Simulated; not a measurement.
# Li2Y4O8, BLYP: a self-consistent calculation at fixed positions

Program: an electronic-structure code (development build), plane waves with its own PAW datasets. The cell is a slab in vacuum. It was generated, and needn't be a real material.

## Input

Lengths are in Å, energies in eV and positions fractional. Keys for the starting density, mixing and convergence are left out.

```yaml
crystal:
  lattice:
    - [6.629953, 0.0, 0.0]
    - [3.29838, -5.729627, 0.0]
    - [0.0, 0.0, 21.61407566]
  atoms:
    - { symbol: Li, position: [0.230654, 0.221189, 0.54607246] }
    - { symbol: Li, position: [0.554597, 0.570581, 0.60673775] }
    - { symbol: "Y", position: [0.730114, 0.721762, 0.45197502] }
    - { symbol: "Y", position: [0.886014, 0.893876, 0.5769538] }
    - { symbol: "Y", position: [0.227716, 0.726625, 0.4531585] }
    - { symbol: "Y", position: [0.722889, 0.229798, 0.45137233] }
    - { symbol: O, position: [0.409355, 0.420588, 0.39326225] }
    - { symbol: O, position: [0.886041, 0.892181, 0.39913878] }
    - { symbol: O, position: [0.856721, 0.40984, 0.39609253] }
    - { symbol: O, position: [0.037652, 0.591085, 0.50765977] }
    - { symbol: O, position: [0.567637, 0.555156, 0.5014622] }
    - { symbol: O, position: [0.038686, 0.039035, 0.51017631] }
    - { symbol: O, position: [0.416812, 0.849055, 0.39355702] }
    - { symbol: O, position: [0.596736, 0.042091, 0.51160276] }
kpoints:
  mp_grid: { grid: [3, 3, 1], shift: [0.0, 0.0, 0.0] }
magnetization:
  spin_polarized: false
scf:
  occupations: { method: gaussian, width: 0.0106 }
  lower_state_search: "off"
hamiltonian:
  pseudopotentials: { kind: paw }
  xc: blyp
efield:
  axis: 3
  dipole_correction: true
  amplitude: -0.104
basis:
  ecutwfc: 420
```

## Result

- Free energy: -20417.2186 eV per cell, -1458.3728 eV per atom (its zero depends on the PAW datasets)
- Energy extrapolated to zero smearing: -20417.2176 eV per cell
- Valence electrons: 98
- k-points at the start of the run: 5
- Spin: not polarised

Electrons near each atom are the smooth valence density's integral over a sphere (radii in Å: Li 1.40, Y 1.40, O 0.95). The spheres may overlap, only waves up to 11 Å⁻¹ are summed, and the values aren't ionic charges.

| Atom | Electrons |
|---|---|
| Li 1 | 2.48 |
| Li 2 | 2.32 |
| Y 3 | 9.36 |
| Y 4 | 8.98 |
| Y 5 | 9.26 |
| Y 6 | 9.30 |
| O 7 | 5.43 |
| O 8 | 5.59 |
| O 9 | 5.46 |
| O 10 | 5.68 |
| O 11 | 5.73 |
| O 12 | 5.68 |
| O 13 | 5.42 |
| O 14 | 5.68 |

Long-wave Fourier components of the smooth valence density, as its integral over the cell times exp(-iG·r), in electrons:

| h k l | d, Å | Re | Im |
|---|---|---|---|
| 0 0 1 | 21.614 | -88.3 | -15.6 |
| 0 0 2 | 10.807 | 63.3 | 25.5 |
| 0 0 3 | 7.205 | -33.1 | -26.3 |
| 1 0 0 | 5.746 | 2.47 | 17.6 |
| 1 1 0 | 5.731 | 13.2 | 9.39 |
| 0 1 0 | 5.730 | 2.10 | 16.8 |
| 1 0 1 | 5.553 | -1.43 | -12.4 |
| 1 0 -1 | 5.553 | -4.07 | -19.4 |
| 1 1 1 | 5.540 | -14.4 | -11.7 |
| 1 1 -1 | 5.540 | -9.06 | -5.91 |
| 0 1 1 | 5.538 | -0.83 | -11.0 |
| 0 1 -1 | 5.538 | -3.71 | -19.1 |
| 0 0 4 | 5.404 | 8.13 | 18.6 |
| 1 0 2 | 5.073 | 0.57 | 5.49 |

This state isn't known to be the ground state.
